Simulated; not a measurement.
# La2Pd2K2O6, PBE: a self-consistent calculation at fixed positions

Program: an electronic-structure code (development build), plane waves with its own PAW datasets. The cell matches entry 4307584 of the Crystallography Open Database, at 1.008 times its volume per atom.

## Input

Lengths are in Å, energies in eV and positions fractional. Keys for the starting density, mixing and convergence are left out.

```yaml
crystal:
  lattice:
    - [0.0, 3.99445, 0.0]
    - [6.729204, -1.997225, 0.0]
    - [2.012174, 0.0, -7.185498]
  atoms:
    - { symbol: La, position: [0.65026, 0.30052, 0.91728] }
    - { symbol: La, position: [0.34974, 0.69948, 0.08272] }
    - { symbol: Pd, position: [0.00608, 0.01216, 0.22541] }
    - { symbol: Pd, position: [0.99392, 0.98784, 0.77459] }
    - { symbol: K, position: [0.35744, 0.71488, 0.5652] }
    - { symbol: K, position: [0.64256, 0.28512, 0.4348] }
    - { symbol: O, position: [0.8345, 0.669, 0.8642] }
    - { symbol: O, position: [0.1655, 0.331, 0.1358] }
    - { symbol: O, position: [0.4941, 0.9882, 0.797] }
    - { symbol: O, position: [0.5059, 0.0118, 0.203] }
    - { symbol: O, position: [0.151, 0.302, 0.7138] }
    - { symbol: O, position: [0.849, 0.698, 0.2862] }
kpoints:
  mp_grid: { grid: [5, 3, 3], shift: [0.0, 0.0, 0.0] }
magnetization:
  spin_polarized: false
scf:
  occupations: { method: fermi_dirac }
  lower_state_search: "off"
hamiltonian:
  pseudopotentials: { kind: paw }
  xc: pbe
basis:
  ecutwfc: 420
```

## Result

- Free energy: -32934.8253 eV per cell, -2744.5688 eV per atom (its zero depends on the PAW datasets)
- Energy extrapolated to zero smearing: -32934.8014 eV per cell
- Valence electrons: 112
- k-points at the start of the run: 23
- Spin: not polarised

Electrons near each atom are the smooth valence density's integral over a sphere (radii in Å: La 1.40, Pd 1.40, K 1.40, O 0.95). The spheres may overlap, only waves up to 11 Å⁻¹ are summed, and the values aren't ionic charges.

| Atom | Electrons |
|---|---|
| La 1 | 8.26 |
| La 2 | 8.26 |
| Pd 3 | 17.62 |
| Pd 4 | 17.62 |
| K 5 | 7.88 |
| K 6 | 7.88 |
| O 7 | 5.63 |
| O 8 | 5.63 |
| O 9 | 5.71 |
| O 10 | 5.71 |
| O 11 | 5.62 |
| O 12 | 5.62 |

Long-wave Fourier components of the smooth valence density, as its integral over the cell times exp(-iG·r), in electrons:

| h k l | d, Å | Re | Im |
|---|---|---|---|
| 0 0 1 | 7.186 | 14.5 | 0.00 |
| 0 1 0 | 6.480 | 25.7 | 0.00 |
| 0 1 1 | 5.625 | 5.53 | 0.00 |
| 0 1 -1 | 4.273 | 3.00 | 0.00 |
| 1 0 0 | 3.817 | 13.8 | 0.00 |
| 1 -1 0 | 3.817 | 13.8 | 0.00 |
| 0 0 2 | 3.593 | -29.9 | 0.00 |
| 0 1 2 | 3.578 | -29.5 | 0.00 |
| 1 0 1 | 3.488 | 4.73 | 0.00 |
| 1 -1 -1 | 3.488 | 4.73 | 0.00 |
| 0 2 1 | 3.307 | 1.92 | 0.00 |
| 1 -1 1 | 3.265 | 3.98 | 0.00 |
| 1 0 -1 | 3.265 | 3.98 | 0.00 |
| 0 2 0 | 3.240 | 3.75 | 0.00 |

This state isn't known to be the ground state.
